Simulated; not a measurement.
# O4K2Nd2, r2SCAN +U: a self-consistent calculation at fixed positions

Program: an electronic-structure code (development build), plane waves with its own PAW datasets. The cell is a known structure type with other elements put in, then strained and with its atoms displaced. It was generated, and needn't be a real material.

## Input

Lengths are in Å, energies in eV and positions fractional. Keys for the starting density, mixing and convergence are left out.

```yaml
crystal:
  lattice:
    - [3.562524, 0.017936, -0.002522]
    - [-1.765729, 3.032944, -0.002222]
    - [-0.009423, -0.015029, 13.217003]
  atoms:
    - { symbol: O, position: [0.341416, 0.692417, 0.436923] }
    - { symbol: O, position: [0.692433, 0.383411, 0.922204] }
    - { symbol: O, position: [0.339892, 0.603809, 0.065446] }
    - { symbol: O, position: [0.640633, 0.329916, 0.566779] }
    - { symbol: K, position: [0.654077, 0.296896, 0.250414] }
    - { symbol: K, position: [0.30338, 0.62964, 0.741349] }
    - { symbol: Nd, position: [0.004069, 0.955571, 0.495824], spin: 3.0 }
    - { symbol: Nd, position: [0.997414, 0.978938, 0.988616], spin: 3.0 }
kpoints:
  mp_grid: { grid: [6, 6, 2], shift: [0.0, 0.5, 0.5] }
magnetization:
  spin_polarized: true
scf:
  occupations: { method: gaussian, width: 0.068 }
hamiltonian:
  pseudopotentials: { kind: paw }
  xc: r2scan
  hubbard:
    projectors: all-electron-ortho-atomic
    sites: [{ species: Nd, l: f, u_eff: 3.19 }]
    double_counting: amf
basis:
  ecutwfc: 500
```

## Result

- Free energy: -20063.6484 eV per cell, -2507.9560 eV per atom (its zero depends on the PAW datasets)
- Energy extrapolated to zero smearing: -20063.6484 eV per cell
- Valence electrons: 70
- k-points at the start of the run: 36
- Spin: collinear
- Total spin moment of the cell: about 6.0 μB

Electrons near each atom are the smooth valence density's integral over a sphere (radii in Å: O 0.95, K 1.40, Nd 1.40). The spheres may overlap, only waves up to 11 Å⁻¹ are summed, and the values aren't ionic charges. The spin moments are the program's own, from other spheres that don't overlap.

| Atom | Electrons | Spin moment, μB |
|---|---|---|
| O 1 | 5.82 | -0.01 |
| O 2 | 5.79 | -0.01 |
| O 3 | 5.72 | -0.01 |
| O 4 | 5.76 | -0.01 |
| K 5 | 7.82 | 0.01 |
| K 6 | 7.84 | 0.01 |
| Nd 7 | 12.12 | 2.71 |
| Nd 8 | 12.01 | 2.73 |

Long-wave Fourier components of the smooth valence density, as its integral over the cell times exp(-iG·r), in electrons:

| h k l | d, Å | Re | Im |
|---|---|---|---|
| 0 0 1 | 13.217 | -0.73 | 1.15 |
| 0 0 2 | 6.609 | 23.3 | 1.79 |
| 0 0 3 | 4.406 | -0.46 | 1.72 |
| 0 0 4 | 3.304 | 22.1 | 3.68 |
| 1 0 0 | 3.088 | -0.75 | -0.57 |
| 1 -1 0 | 3.061 | 0.92 | -2.53 |
| 0 1 0 | 3.042 | -3.01 | 1.52 |
| 1 0 -1 | 3.008 | -0.94 | -0.44 |
| 1 0 1 | 3.005 | 3.68 | 2.57 |
| 1 -1 -1 | 2.982 | 3.89 | 1.01 |
| 1 -1 1 | 2.982 | 1.33 | 2.72 |
| 0 1 -1 | 2.966 | 0.07 | 0.55 |
| 0 1 1 | 2.963 | -4.99 | -3.66 |
| 1 0 -2 | 2.800 | 11.9 | -2.22 |

This state isn't known to be the ground state. An open f shell has many self-consistent states, and a run often ends in a higher one.
